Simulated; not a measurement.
# Rb4Na4S4, PBE: a self-consistent calculation at fixed positions

Program: an electronic-structure code (development build), plane waves with its own PAW datasets. The cell is disordered. It was generated, and needn't be a real material.

## Input

Lengths are in Å, energies in eV and positions fractional. Keys for the starting density, mixing and convergence are left out.

```yaml
crystal:
  lattice:
    - [7.924864, -1.023838, -0.857905]
    - [-0.272838, 6.794318, -0.015539]
    - [-0.010118, -0.158325, 6.63278]
  atoms:
    - { symbol: Rb, position: [0.134106, 0.16841, 0.461288] }
    - { symbol: Rb, position: [0.935082, 0.021844, 0.903705] }
    - { symbol: Rb, position: [0.375048, 0.74568, 0.787138] }
    - { symbol: Rb, position: [0.479482, 0.966088, 0.303234] }
    - { symbol: Na, position: [0.774429, 0.323371, 0.562751] }
    - { symbol: Na, position: [0.978145, 0.46661, 0.133746] }
    - { symbol: Na, position: [0.382249, 0.246474, 0.910781] }
    - { symbol: Na, position: [0.821182, 0.783419, 0.299607] }
    - { symbol: S, position: [0.316514, 0.533303, 0.17223] }
    - { symbol: S, position: [0.035605, 0.640189, 0.555479] }
    - { symbol: S, position: [0.706552, 0.696554, 0.649653] }
    - { symbol: S, position: [0.581562, 0.44986, 0.254178] }
kpoints:
  mp_grid: { grid: [3, 3, 3], shift: [0.0, 0.0, 0.0] }
magnetization:
  spin_polarized: false
scf:
  occupations: { method: fermi_dirac }
  lower_state_search: "off"
hamiltonian:
  pseudopotentials: { kind: paw }
  xc: pbe
basis:
  ecutwfc: 420
```

## Result

- Free energy: -22625.7979 eV per cell, -1885.4832 eV per atom (its zero depends on the PAW datasets)
- Energy extrapolated to zero smearing: -22625.6969 eV per cell
- Valence electrons: 96
- k-points at the start of the run: 14
- Spin: not polarised

Electrons near each atom are the smooth valence density's integral over a sphere (radii in Å: Rb 1.40, Na 1.40, S 1.32). The spheres may overlap, only waves up to 11 Å⁻¹ are summed, and the values aren't ionic charges.

| Atom | Electrons |
|---|---|
| Rb 1 | 7.49 |
| Rb 2 | 7.50 |
| Rb 3 | 7.54 |
| Rb 4 | 7.49 |
| Na 5 | 8.34 |
| Na 6 | 8.27 |
| Na 7 | 8.31 |
| Na 8 | 8.42 |
| S 9 | 5.29 |
| S 10 | 5.21 |
| S 11 | 5.22 |
| S 12 | 5.24 |

Long-wave Fourier components of the smooth valence density, as the integral over the cell of the density times exp(-iG·r), in electrons:

| h k l | d, Å | Re | Im |
|---|---|---|---|
| 1 0 0 | 7.875 | 2.98 | 3.98 |
| 0 1 0 | 6.698 | -7.21 | 0.97 |
| 0 0 1 | 6.591 | -5.28 | -7.44 |
| 1 -1 0 | 5.594 | 3.69 | -1.24 |
| 1 0 -1 | 5.356 | -8.23 | -9.55 |
| 0 1 -1 | 4.806 | -1.96 | -9.02 |
| 1 0 1 | 4.799 | -0.80 | -12.3 |
| 1 1 0 | 4.721 | -8.38 | -3.15 |
| 0 1 1 | 4.597 | 1.15 | 2.18 |
| 1 -1 -1 | 4.356 | 5.07 | 4.48 |
| 1 -1 1 | 4.180 | 3.24 | 5.13 |
| 1 1 -1 | 4.029 | -2.96 | -2.67 |
| 2 0 0 | 3.938 | 3.96 | 18.2 |
| 2 -1 0 | 3.679 | 7.12 | 3.72 |

This state isn't known to be the ground state.
